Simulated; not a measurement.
# EuS2Na, PBE: a self-consistent calculation at fixed positions

Program: an electronic-structure code (development build), plane waves with its own PAW datasets. The cell is a known structure type with other elements put in, then strained and with its atoms displaced. It was generated, and needn't be a real material.

## Input

Lengths are in Å, energies in eV and positions fractional. Keys for the starting density, mixing and convergence are left out.

```yaml
crystal:
  lattice:
    - [3.999799, -0.014809, -0.098012]
    - [-2.012725, 3.310172, -0.019895]
    - [-2.169454, 0.974165, 6.660044]
  atoms:
    - { symbol: Eu, position: [0.002539, 0.991039, 0.000497] }
    - { symbol: S, position: [0.275336, 0.751873, 0.775474] }
    - { symbol: S, position: [0.752434, 0.271722, 0.235474] }
    - { symbol: Na, position: [0.516558, 0.501944, 0.511536] }
kpoints:
  mp_grid: { grid: [5, 6, 3], shift: [0.5, 0.0, 0.5] }
magnetization:
  spin_polarized: false
scf:
  occupations: { method: fermi_dirac }
  lower_state_search: "off"
hamiltonian:
  pseudopotentials: { kind: paw }
  xc: pbe
basis:
  ecutwfc: 420
```

## Result

- Free energy: -12057.2113 eV per cell, -3014.3028 eV per atom (its zero depends on the PAW datasets)
- Energy extrapolated to zero smearing: -12056.8169 eV per cell
- Valence electrons: 38
- k-points at the start of the run: 46
- Spin: not polarised

Electrons near each atom are the smooth valence density's integral over a sphere (radii in Å: Eu 1.40, S 1.32, Na 1.40). The spheres may overlap, only waves up to 11 Å⁻¹ are summed, and the values aren't ionic charges.

| Atom | Electrons |
|---|---|
| Eu 1 | 14.83 |
| S 2 | 5.43 |
| S 3 | 5.40 |
| Na 4 | 8.29 |

Long-wave Fourier components of the smooth valence density, as its integral over the cell times exp(-iG·r), in electrons:

| h k l | d, Å | Re | Im |
|---|---|---|---|
| 0 0 1 | 6.624 | 7.78 | 0.49 |
| 1 -1 -1 | 3.394 | 3.68 | -0.60 |
| 1 0 0 | 3.321 | 3.07 | 0.59 |
| 0 0 2 | 3.312 | 11.2 | -0.64 |
| 1 0 -1 | 3.286 | 11.0 | -0.02 |
| 0 1 0 | 3.278 | 3.02 | 0.71 |
| 1 -1 0 | 3.223 | 11.0 | -1.29 |
| 0 1 1 | 3.094 | 11.0 | 0.58 |
| 1 -1 -2 | 2.852 | 20.5 | 0.01 |
| 0 1 -1 | 2.803 | 20.1 | 0.73 |
| 1 0 1 | 2.729 | 19.4 | -1.82 |
| 1 0 -2 | 2.671 | 1.45 | -0.32 |
| 1 -1 1 | 2.571 | 1.03 | 0.44 |
| 0 1 2 | 2.489 | 1.18 | 1.47 |

This state isn't known to be the ground state.
